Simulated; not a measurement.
# Ba2MgNaO6, r2SCAN: a self-consistent calculation at fixed positions

Program: an electronic-structure code (development build), plane waves with its own PAW datasets. The cell is a known structure type with other elements put in, at an estimated volume. It was generated, and needn't be a real material.

## Input

Lengths are in Å, energies in eV and positions fractional. Keys for the starting density, mixing and convergence are left out.

```yaml
crystal:
  lattice:
    - [0.0, 4.067508, 4.067508]
    - [4.067508, 0.0, 4.067508]
    - [4.067508, 4.067508, 0.0]
  atoms:
    - { symbol: Ba, position: [0.25, 0.25, 0.25] }
    - { symbol: Ba, position: [0.75, 0.75, 0.75] }
    - { symbol: Mg, position: [0.0, 0.0, 0.0] }
    - { symbol: Na, position: [0.5, 0.5, 0.5] }
    - { symbol: O, position: [0.73797, 0.26203, 0.26203] }
    - { symbol: O, position: [0.26203, 0.73797, 0.26203] }
    - { symbol: O, position: [0.26203, 0.73797, 0.73797] }
    - { symbol: O, position: [0.73797, 0.26203, 0.73797] }
    - { symbol: O, position: [0.26203, 0.26203, 0.73797] }
    - { symbol: O, position: [0.73797, 0.73797, 0.26203] }
kpoints:
  mp_grid: { grid: [4, 4, 4], shift: [0.0, 0.0, 0.0] }
magnetization:
  spin_polarized: false
scf:
  occupations: { method: methfessel_paxton, width: 0.1699 }
  lower_state_search: "off"
hamiltonian:
  pseudopotentials: { kind: paw }
  xc: r2scan
basis:
  ecutwfc: 500
```

## Result

- Free energy: -18752.3099 eV per cell, -1875.2310 eV per atom (its zero depends on the PAW datasets)
- Energy extrapolated to zero smearing: -18752.3044 eV per cell
- Valence electrons: 75
- k-points at the start of the run: 8
- Spin: not polarised

Electrons near each atom are the smooth valence density's integral over a sphere (radii in Å: Ba 1.40, Mg 1.40, Na 1.40, O 0.95). The spheres may overlap, only waves up to 11 Å⁻¹ are summed, and the values aren't ionic charges.

| Atom | Electrons |
|---|---|
| Ba 1 | 7.38 |
| Ba 2 | 7.38 |
| Mg 3 | 9.48 |
| Na 4 | 10.27 |
| O 5 | 5.49 |
| O 6 | 5.49 |
| O 7 | 5.49 |
| O 8 | 5.49 |
| O 9 | 5.49 |
| O 10 | 5.49 |

Long-wave Fourier components of the smooth valence density, as its integral over the cell times exp(-iG·r), in electrons:

| h k l | d, Å | Re | Im |
|---|---|---|---|
| 0 0 1 | 4.697 | -1.91 | 0.00 |
| 0 1 0 | 4.697 | -1.91 | 0.00 |
| 1 0 0 | 4.697 | -1.91 | 0.00 |
| 1 1 1 | 4.697 | -1.91 | 0.00 |
| 0 1 1 | 4.067 | 15.3 | 0.00 |
| 1 0 1 | 4.067 | 15.3 | 0.00 |
| 1 1 0 | 4.067 | 15.3 | 0.00 |
| 0 1 -1 | 2.876 | 11.4 | 0.00 |
| 1 0 -1 | 2.876 | 11.4 | 0.00 |
| 1 1 2 | 2.876 | 11.4 | 0.00 |
| 1 2 1 | 2.876 | 11.4 | 0.00 |
| 1 -1 0 | 2.876 | 11.4 | 0.00 |
| 2 1 1 | 2.876 | 11.4 | 0.00 |
| 0 1 2 | 2.453 | 0.93 | 0.00 |

This state isn't known to be the ground state.
